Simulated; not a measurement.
# Pt4I4, r2SCAN: a self-consistent calculation at fixed positions

Program: an electronic-structure code (development build), plane waves with its own PAW datasets. The cell is disordered. It was generated, and needn't be a real material.

## Input

Lengths are in Å, energies in eV and positions fractional. Keys for the starting density, mixing and convergence are left out.

```yaml
crystal:
  lattice:
    - [5.887411, -0.895142, 0.559886]
    - [-0.574446, 6.821287, 0.578597]
    - [0.42009, -1.351044, 6.694245]
  atoms:
    - { symbol: Pt, position: [0.764806, 0.09066, 0.247521] }
    - { symbol: Pt, position: [0.299797, 0.24274, 0.258816] }
    - { symbol: Pt, position: [0.571349, 0.582254, 0.972999] }
    - { symbol: Pt, position: [0.01173, 0.415478, 0.665463] }
    - { symbol: I, position: [0.739553, 0.742731, 0.539353] }
    - { symbol: I, position: [0.105052, 0.829688, 0.954774] }
    - { symbol: I, position: [0.281328, 0.774775, 0.367404] }
    - { symbol: I, position: [0.437903, 0.175908, 0.680852] }
kpoints:
  mp_grid: { grid: [3, 3, 3], shift: [0.5, 0.0, 0.0] }
magnetization:
  spin_polarized: false
scf:
  occupations: { method: gaussian, width: 0.0706 }
  lower_state_search: "off"
hamiltonian:
  pseudopotentials: { kind: paw }
  xc: r2scan
basis:
  ecutwfc: 500
```

## Result

- Free energy: -80247.7029 eV per cell, -10030.9629 eV per atom (its zero depends on the PAW datasets)
- Energy extrapolated to zero smearing: -80247.6877 eV per cell
- Valence electrons: 140
- k-points at the start of the run: 14
- Spin: not polarised

Electrons near each atom are the smooth valence density's integral over a sphere (radii in Å: Pt 1.40, I 1.40). The spheres may overlap, only waves up to 11 Å⁻¹ are summed, and the values aren't ionic charges.

| Atom | Electrons |
|---|---|
| Pt 1 | 16.50 |
| Pt 2 | 16.52 |
| Pt 3 | 16.50 |
| Pt 4 | 16.51 |
| I 5 | 14.93 |
| I 6 | 14.91 |
| I 7 | 14.89 |
| I 8 | 14.88 |

Long-wave Fourier components of the smooth valence density, as its integral over the cell times exp(-iG·r), in electrons:

| h k l | d, Å | Re | Im |
|---|---|---|---|
| 0 0 1 | 6.706 | -9.45 | -5.23 |
| 0 1 0 | 6.674 | 1.90 | 4.49 |
| 1 0 0 | 5.755 | -7.50 | -7.68 |
| 0 1 -1 | 4.936 | 0.06 | 26.5 |
| 1 -1 0 | 4.886 | 6.48 | -8.78 |
| 1 0 1 | 4.761 | -7.54 | 4.67 |
| 0 1 1 | 4.548 | -6.19 | -14.0 |
| 1 -1 1 | 4.378 | 29.4 | -13.1 |
| 1 0 -1 | 4.058 | 3.20 | -8.36 |
| 1 1 0 | 3.972 | -7.72 | 4.54 |
| 1 -1 -1 | 3.625 | -2.37 | -6.32 |
| 1 1 1 | 3.514 | 39.4 | -21.7 |
| 0 0 2 | 3.353 | -7.50 | -2.26 |
| 0 2 0 | 3.337 | -28.5 | -8.86 |

This state isn't known to be the ground state.
